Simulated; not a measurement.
# Zn12Ge6La4, r2SCAN: a self-consistent calculation at fixed positions

Program: an electronic-structure code (development build), plane waves with its own PAW datasets. The cell is a crystal's, with a point defect. It was generated, and needn't be a real material.

## Input

Lengths are in Å, energies in eV and positions fractional. Keys for the starting density, mixing and convergence are left out.

```yaml
crystal:
  lattice:
    - [7.971448, 0.211263, 0.05158]
    - [-3.802765, 6.560531, -0.108069]
    - [0.055531, -0.102284, 8.398211]
  atoms:
    - { symbol: Zn, position: [0.164591, 0.988319, 0.983798] }
    - { symbol: Zn, position: [0.221472, 0.060462, 0.470951] }
    - { symbol: Ge, position: [0.770456, 0.856584, 0.982246] }
    - { symbol: Zn, position: [0.807167, 0.793366, 0.517852] }
    - { symbol: Zn, position: [0.997834, 0.231847, 0.002914] }
    - { symbol: Zn, position: [0.999102, 0.193733, 0.533841] }
    - { symbol: Ge, position: [0.383316, 0.002585, 0.264348] }
    - { symbol: Zn, position: [0.380538, 0.966724, 0.754258] }
    - { symbol: Ge, position: [0.617531, 0.601978, 0.230846] }
    - { symbol: Ge, position: [0.627719, 0.591364, 0.743626] }
    - { symbol: Ge, position: [0.004797, 0.33445, 0.240702] }
    - { symbol: Ge, position: [0.973814, 0.384431, 0.784987] }
    - { symbol: La, position: [0.327336, 0.679246, 0.020155] }
    - { symbol: La, position: [0.338566, 0.70603, 0.460049] }
    - { symbol: La, position: [0.652557, 0.319263, 0.004622] }
    - { symbol: La, position: [0.713847, 0.360834, 0.479413] }
    - { symbol: Zn, position: [0.688626, 0.035785, 0.257103] }
    - { symbol: Zn, position: [0.747186, 0.010148, 0.760109] }
    - { symbol: Zn, position: [0.285581, 0.293969, 0.230896] }
    - { symbol: Zn, position: [0.344432, 0.296642, 0.764574] }
    - { symbol: Zn, position: [0.985104, 0.707829, 0.25813] }
    - { symbol: Zn, position: [0.039245, 0.735854, 0.767902] }
kpoints:
  mp_grid: { grid: [3, 3, 2], shift: [0.0, 0.5, 0.0] }
magnetization:
  spin_polarized: false
scf:
  occupations: { method: fermi_dirac }
  lower_state_search: "off"
hamiltonian:
  pseudopotentials: { kind: paw }
  xc: r2scan
basis:
  ecutwfc: 500
```

## Result

- Free energy: -90788.3097 eV per cell, -4126.7414 eV per atom (its zero depends on the PAW datasets)
- Energy extrapolated to zero smearing: -90788.2035 eV per cell
- Valence electrons: 272
- k-points at the start of the run: 10
- Spin: not polarised

Electrons near each atom are the smooth valence density's integral over a sphere (radii in Å: Zn 1.40, Ge 1.40, La 1.40). The spheres may overlap, only waves up to 11 Å⁻¹ are summed, and the values aren't ionic charges.

| Atom | Electrons |
|---|---|
| Zn 1 | 11.24 |
| Zn 2 | 11.36 |
| Ge 3 | 13.05 |
| Zn 4 | 11.26 |
| Zn 5 | 11.87 |
| Zn 6 | 11.34 |
| Ge 7 | 13.33 |
| Zn 8 | 11.39 |
| Ge 9 | 13.05 |
| Ge 10 | 13.12 |
| Ge 11 | 13.38 |
| Ge 12 | 13.23 |
| La 13 | 8.24 |
| La 14 | 8.22 |
| La 15 | 8.28 |
| La 16 | 8.27 |
| Zn 17 | 11.42 |
| Zn 18 | 11.40 |
| Zn 19 | 11.35 |
| Zn 20 | 11.24 |
| Zn 21 | 11.10 |
| Zn 22 | 11.30 |

Long-wave Fourier components of the smooth valence density, as its integral over the cell times exp(-iG·r), in electrons:

| h k l | d, Å | Re | Im |
|---|---|---|---|
| 0 0 1 | 8.396 | 9.64 | -3.00 |
| 1 0 0 | 7.003 | 17.7 | 6.56 |
| 1 -1 0 | 6.676 | 15.1 | 2.20 |
| 0 1 0 | 6.657 | 20.2 | -7.84 |
| 1 0 -1 | 5.380 | 9.76 | -4.60 |
| 1 0 1 | 5.375 | -4.93 | 7.32 |
| 1 -1 1 | 5.289 | 1.34 | 13.1 |
| 0 1 -1 | 5.281 | 4.82 | -0.92 |
| 1 -1 -1 | 5.165 | -3.56 | 5.83 |
| 0 1 1 | 5.154 | -6.46 | -1.63 |
| 0 0 2 | 4.198 | -41.2 | 11.4 |
| 2 -1 0 | 3.981 | -40.6 | 33.4 |
| 1 1 0 | 3.969 | -24.9 | -31.4 |
| 1 -2 0 | 3.790 | -39.4 | -13.8 |

This state isn't known to be the ground state.
